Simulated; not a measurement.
# SrNiS3, PBE0: a self-consistent calculation at fixed positions

Program: an electronic-structure code (development build), plane waves with its own PAW datasets. The cell is a known structure type with other elements put in, at an estimated volume. It was generated, and needn't be a real material.

## Input

Lengths are in Å, energies in eV and positions fractional. Keys for the starting density, mixing and convergence are left out.

```yaml
crystal:
  lattice:
    - [4.36087387, 0.0, 0.0]
    - [0.0, 4.36087387, 0.0]
    - [0.0, 0.0, 4.36087387]
  atoms:
    - { symbol: Sr, position: [0.0, 0.0, 0.0] }
    - { symbol: Ni, position: [0.5, 0.5, 0.5], spin: 2.0 }
    - { symbol: S, position: [0.0, 0.5, 0.5] }
    - { symbol: S, position: [0.5, 0.0, 0.5] }
    - { symbol: S, position: [0.5, 0.5, 0.0] }
kpoints:
  mp_grid: { grid: [4, 4, 4], shift: [0, 0, 0] }
magnetization:
  spin_polarized: true
scf:
  occupations: { method: fermi_dirac }
hamiltonian:
  pseudopotentials: { kind: paw }
  xc: pbe0
basis:
  ecutwfc: 420
```

## Result

- Free energy: -12095.4964 eV per cell, -2419.0993 eV per atom (its zero depends on the PAW datasets)
- Energy extrapolated to zero smearing: -12095.4871 eV per cell
- Valence electrons: 46
- k-points at the start of the run: 10
- Spin: collinear
- Total spin moment of the cell: about -0.1 μB

Electrons near each atom are the smooth valence density's integral over a sphere (radii in Å: Sr 1.40, Ni 1.38, S 1.32). The spheres may overlap, only waves up to 11 Å⁻¹ are summed, and the values aren't ionic charges. The spin moments are the program's own, from other spheres that don't overlap.

| Atom | Electrons | Spin moment, μB |
|---|---|---|
| Sr 1 | 8.11 | 0.00 |
| Ni 2 | 18.53 | 0.64 |
| S 3 | 5.52 | -0.13 |
| S 4 | 5.52 | -0.18 |
| S 5 | 5.52 | -0.18 |

Long-wave Fourier components of the smooth valence density, as its integral over the cell times exp(-iG·r), in electrons:

| h k l | d, Å | Re | Im |
|---|---|---|---|
| 0 0 1 | 4.361 | -13.0 | 0.00 |
| 0 1 0 | 4.361 | -13.0 | 0.00 |
| 1 0 0 | 4.361 | -12.9 | 0.00 |
| 0 1 1 | 3.084 | 15.6 | 0.00 |
| 0 1 -1 | 3.084 | 15.6 | 0.00 |
| 1 0 1 | 3.084 | 15.6 | 0.00 |
| 1 0 -1 | 3.084 | 15.6 | 0.00 |
| 1 1 0 | 3.084 | 15.6 | 0.00 |
| 1 -1 0 | 3.084 | 15.6 | 0.00 |
| 1 1 1 | 2.518 | -3.27 | 0.00 |
| 1 1 -1 | 2.518 | -3.27 | 0.00 |
| 1 -1 1 | 2.518 | -3.27 | 0.00 |
| 1 -1 -1 | 2.518 | -3.27 | 0.00 |
| 0 0 2 | 2.180 | 17.5 | 0.00 |

This state isn't known to be the ground state.
